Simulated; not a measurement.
# Zr8O15, PBE: a self-consistent calculation at fixed positions

Program: an electronic-structure code (development build), plane waves with its own PAW datasets. The cell is a crystal's, with a point defect. It was generated, and needn't be a real material.

## Input

Lengths are in Å, energies in eV and positions fractional. Keys for the starting density, mixing and convergence are left out.

```yaml
crystal:
  lattice:
    - [0.0, 5.05677531, 5.05677531]
    - [5.05677531, 0.0, 5.05677531]
    - [5.05677531, 5.05677531, 0.0]
  atoms:
    - { symbol: Zr, position: [0.001429705, 0.001429705, 0.001429705], spin: 0.25 }
    - { symbol: Zr, position: [0.001429705, 0.001429705, 0.495710886], spin: 0.25 }
    - { symbol: Zr, position: [0.001429705, 0.495710886, 0.001429705], spin: 0.25 }
    - { symbol: Zr, position: [0.0, 0.5, 0.5] }
    - { symbol: Zr, position: [0.495710886, 0.001429705, 0.001429705], spin: 0.25 }
    - { symbol: Zr, position: [0.5, 0.0, 0.5] }
    - { symbol: Zr, position: [0.5, 0.5, 0.0] }
    - { symbol: Zr, position: [0.5, 0.5, 0.5] }
    - { symbol: O, position: [0.125, 0.125, 0.125] }
    - { symbol: O, position: [0.125, 0.125, 0.625] }
    - { symbol: O, position: [0.125, 0.625, 0.125] }
    - { symbol: O, position: [0.125, 0.625, 0.625] }
    - { symbol: O, position: [0.625, 0.125, 0.125] }
    - { symbol: O, position: [0.625, 0.125, 0.625] }
    - { symbol: O, position: [0.625, 0.625, 0.125] }
    - { symbol: O, position: [0.625, 0.625, 0.625] }
    - { symbol: O, position: [0.375, 0.375, 0.375] }
    - { symbol: O, position: [0.375, 0.375, 0.875] }
    - { symbol: O, position: [0.375, 0.875, 0.375] }
    - { symbol: O, position: [0.375, 0.875, 0.875] }
    - { symbol: O, position: [0.875, 0.375, 0.375] }
    - { symbol: O, position: [0.875, 0.375, 0.875] }
    - { symbol: O, position: [0.875, 0.875, 0.375] }
kpoints:
  mp_grid: { grid: [3, 3, 3], shift: [0.0, 0.0, 0.0] }
magnetization:
  spin_polarized: true
scf:
  occupations: { method: fermi_dirac }
hamiltonian:
  pseudopotentials: { kind: paw }
  xc: pbe
basis:
  ecutwfc: 420
total_charge: 1
```

## Result

- Free energy: -42034.2738 eV per cell, -1827.5771 eV per atom (its zero depends on the PAW datasets)
- Energy extrapolated to zero smearing: -42034.2698 eV per cell
- Valence electrons: 185
- k-points at the start of the run: 4
- Spin: collinear
- Total spin moment of the cell: about 1.1 μB

Electrons near each atom are the smooth valence density's integral over a sphere (radii in Å: Zr 1.40, O 0.95). The spheres may overlap, only waves up to 11 Å⁻¹ are summed, and the values aren't ionic charges. The spin moments are the program's own, from other spheres that don't overlap.

| Atom | Electrons | Spin moment, μB |
|---|---|---|
| Zr 1 | 10.15 | 0.04 |
| Zr 2 | 10.15 | 0.04 |
| Zr 3 | 10.15 | 0.04 |
| Zr 4 | 10.20 | 0.00 |
| Zr 5 | 10.15 | 0.04 |
| Zr 6 | 10.20 | 0.00 |
| Zr 7 | 10.20 | 0.00 |
| Zr 8 | 10.20 | 0.00 |
| O 9 | 5.80 | 0.05 |
| O 10 | 5.79 | 0.02 |
| O 11 | 5.79 | 0.02 |
| O 12 | 5.79 | 0.02 |
| O 13 | 5.79 | 0.02 |
| O 14 | 5.79 | 0.02 |
| O 15 | 5.79 | 0.02 |
| O 16 | 5.80 | 0.00 |
| O 17 | 5.80 | 0.01 |
| O 18 | 5.81 | 0.00 |
| O 19 | 5.81 | 0.00 |
| O 20 | 5.81 | 0.00 |
| O 21 | 5.81 | 0.00 |
| O 22 | 5.81 | 0.00 |
| O 23 | 5.81 | 0.00 |

Long-wave Fourier components of the smooth valence density, as its integral over the cell times exp(-iG·r), in electrons:

| h k l | d, Å | Re | Im |
|---|---|---|---|
| 0 0 1 | 5.839 | -4.01 | -4.47 |
| 0 1 0 | 5.839 | -4.01 | -4.47 |
| 1 0 0 | 5.839 | -4.01 | -4.47 |
| 1 1 1 | 5.839 | 4.01 | -4.47 |
| 0 1 1 | 5.057 | 0.00 | -6.16 |
| 1 0 1 | 5.057 | 0.00 | -6.16 |
| 1 1 0 | 5.057 | 0.00 | -6.16 |
| 0 1 -1 | 3.576 | -4.97 | 0.00 |
| 1 0 -1 | 3.576 | -4.97 | 0.00 |
| 1 1 2 | 3.576 | 4.97 | 0.00 |
| 1 -1 0 | 3.576 | -4.97 | 0.00 |
| 1 2 1 | 3.576 | 4.97 | 0.00 |
| 2 1 1 | 3.576 | 4.97 | 0.00 |
| 0 1 2 | 3.049 | 3.25 | -3.33 |

This state isn't known to be the ground state.
